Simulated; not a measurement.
# Au4In2Nd2, a composed functional: a self-consistent calculation at fixed positions

Program: an electronic-structure code (development build), plane waves with its own PAW datasets. The cell is a crystal's, with a point defect. It was generated, and needn't be a real material.

## Input

Lengths are in Å, energies in eV and positions fractional. Keys for the starting density, mixing and convergence are left out.

```yaml
crystal:
  lattice:
    - [-3.581586, 7.011535, 3.51197]
    - [3.563565, 0.002587, 3.488775]
    - [3.591449, 3.523348, -0.025298]
  atoms:
    - { symbol: Au, position: [0.092936, 0.385964, 0.265751] }
    - { symbol: Au, position: [0.643067, 0.917241, 0.235391] }
    - { symbol: In, position: [0.347783, 0.057249, 0.814825] }
    - { symbol: Au, position: [0.877277, 0.644911, 0.775104] }
    - { symbol: Au, position: [0.000508, 0.062709, 0.967072] }
    - { symbol: In, position: [0.460852, 0.487347, 0.990163] }
    - { symbol: Nd, position: [0.254626, 0.706567, 0.454114] }
    - { symbol: Nd, position: [0.740768, 0.178192, 0.499402] }
kpoints:
  mp_grid: { grid: [3, 4, 5], shift: [0.5, 0.5, 0.0] }
magnetization:
  spin_polarized: false
scf:
  occupations: { method: cold, width: 0.0313 }
  lower_state_search: "off"
hamiltonian:
  pseudopotentials: { kind: paw }
  xc: { exchange: r2scan, correlation: pbe }
basis:
  ecutwfc: 500
```

## Result

- Free energy: -78554.4341 eV per cell, -9819.3043 eV per atom (its zero depends on the PAW datasets)
- Energy extrapolated to zero smearing: -78554.4346 eV per cell
- Valence electrons: 130
- k-points at the start of the run: 30
- Spin: not polarised

Electrons near each atom are the smooth valence density's integral over a sphere (radii in Å: Au 1.40, In 1.40, Nd 1.40). The spheres may overlap, only waves up to 11 Å⁻¹ are summed, and the values aren't ionic charges.

| Atom | Electrons |
|---|---|
| Au 1 | 17.92 |
| Au 2 | 17.96 |
| In 3 | 11.72 |
| Au 4 | 17.88 |
| Au 5 | 17.83 |
| In 6 | 11.49 |
| Nd 7 | 11.71 |
| Nd 8 | 11.69 |

Long-wave Fourier components of the smooth valence density, as the integral over the cell of the density times exp(-iG·r), in electrons:

| h k l | d, Å | Re | Im |
|---|---|---|---|
| 1 0 0 | 8.164 | 14.7 | 3.75 |
| 0 1 1 | 4.296 | -0.47 | -3.88 |
| 1 0 1 | 4.259 | 1.32 | 2.43 |
| 0 1 0 | 4.229 | 7.21 | 0.09 |
| 0 0 1 | 4.107 | 12.1 | -4.98 |
| 2 0 0 | 4.082 | 4.74 | -0.19 |
| 1 1 1 | 4.068 | 8.77 | -2.89 |
| 1 -1 0 | 4.065 | -0.81 | 17.9 |
| 1 -1 -1 | 3.582 | -11.8 | -14.9 |
| 2 0 1 | 3.514 | -11.9 | 10.7 |
| 1 1 0 | 3.507 | -11.1 | 3.48 |
| 1 0 -1 | 3.272 | 4.56 | -6.19 |
| 2 -1 0 | 3.242 | 4.03 | 2.44 |
| 2 1 1 | 3.216 | -0.50 | -8.69 |

This state isn't known to be the ground state. Spin polarisation was switched off, and a magnetic state may lie much lower.
